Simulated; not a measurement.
# OsNa, r2SCAN: a self-consistent calculation at fixed positions

Program: an electronic-structure code (development build), plane waves with its own PAW datasets. The cell is a known structure type with other elements put in, at an estimated volume. It was generated, and needn't be a real material.

## Input

Lengths are in Å, energies in eV and positions fractional. Keys for the starting density, mixing and convergence are left out.

```yaml
crystal:
  lattice:
    - [3.30783059, 0.0, 0.0]
    - [0.0, 3.30783059, 0.0]
    - [0.0, 0.0, 3.30783059]
  atoms:
    - { symbol: Os, position: [0.5, 0.5, 0.5] }
    - { symbol: Na, position: [0.0, 0.0, 0.0] }
kpoints:
  mp_grid: { grid: [5, 5, 5], shift: [0.5, 0.5, 0.5] }
magnetization:
  spin_polarized: false
scf:
  occupations: { method: fermi_dirac }
  lower_state_search: "off"
hamiltonian:
  pseudopotentials: { kind: paw }
  xc: r2scan
basis:
  ecutwfc: 500
```

## Result

- Free energy: -12882.0717 eV per cell, -6441.0358 eV per atom (its zero depends on the PAW datasets)
- Energy extrapolated to zero smearing: -12881.9892 eV per cell
- Valence electrons: 25
- k-points at the start of the run: 10
- Spin: not polarised

Electrons near each atom are the smooth valence density's integral over a sphere (radii in Å: Os 1.40, Na 1.40). The spheres may overlap, only waves up to 11 Å⁻¹ are summed, and the values aren't ionic charges.

| Atom | Electrons |
|---|---|
| Os 1 | 14.40 |
| Na 2 | 8.68 |

Long-wave Fourier components of the smooth valence density, as its integral over the cell times exp(-iG·r), in electrons:

| h k l | d, Å | Re | Im |
|---|---|---|---|
| 0 0 1 | 3.308 | -2.99 | 0.00 |
| 0 1 0 | 3.308 | -2.99 | 0.00 |
| 1 0 0 | 3.308 | -2.99 | 0.00 |
| 0 1 1 | 2.339 | 12.5 | 0.00 |
| 0 1 -1 | 2.339 | 12.5 | 0.00 |
| 1 0 1 | 2.339 | 12.5 | 0.00 |
| 1 0 -1 | 2.339 | 12.5 | 0.00 |
| 1 1 0 | 2.339 | 12.5 | 0.00 |
| 1 -1 0 | 2.339 | 12.5 | 0.00 |
| 1 1 1 | 1.910 | 0.49 | 0.00 |
| 1 1 -1 | 1.910 | 0.49 | 0.00 |
| 1 -1 1 | 1.910 | 0.49 | 0.00 |
| 1 -1 -1 | 1.910 | 0.49 | 0.00 |
| 0 0 2 | 1.654 | 8.00 | 0.00 |

This state isn't known to be the ground state.
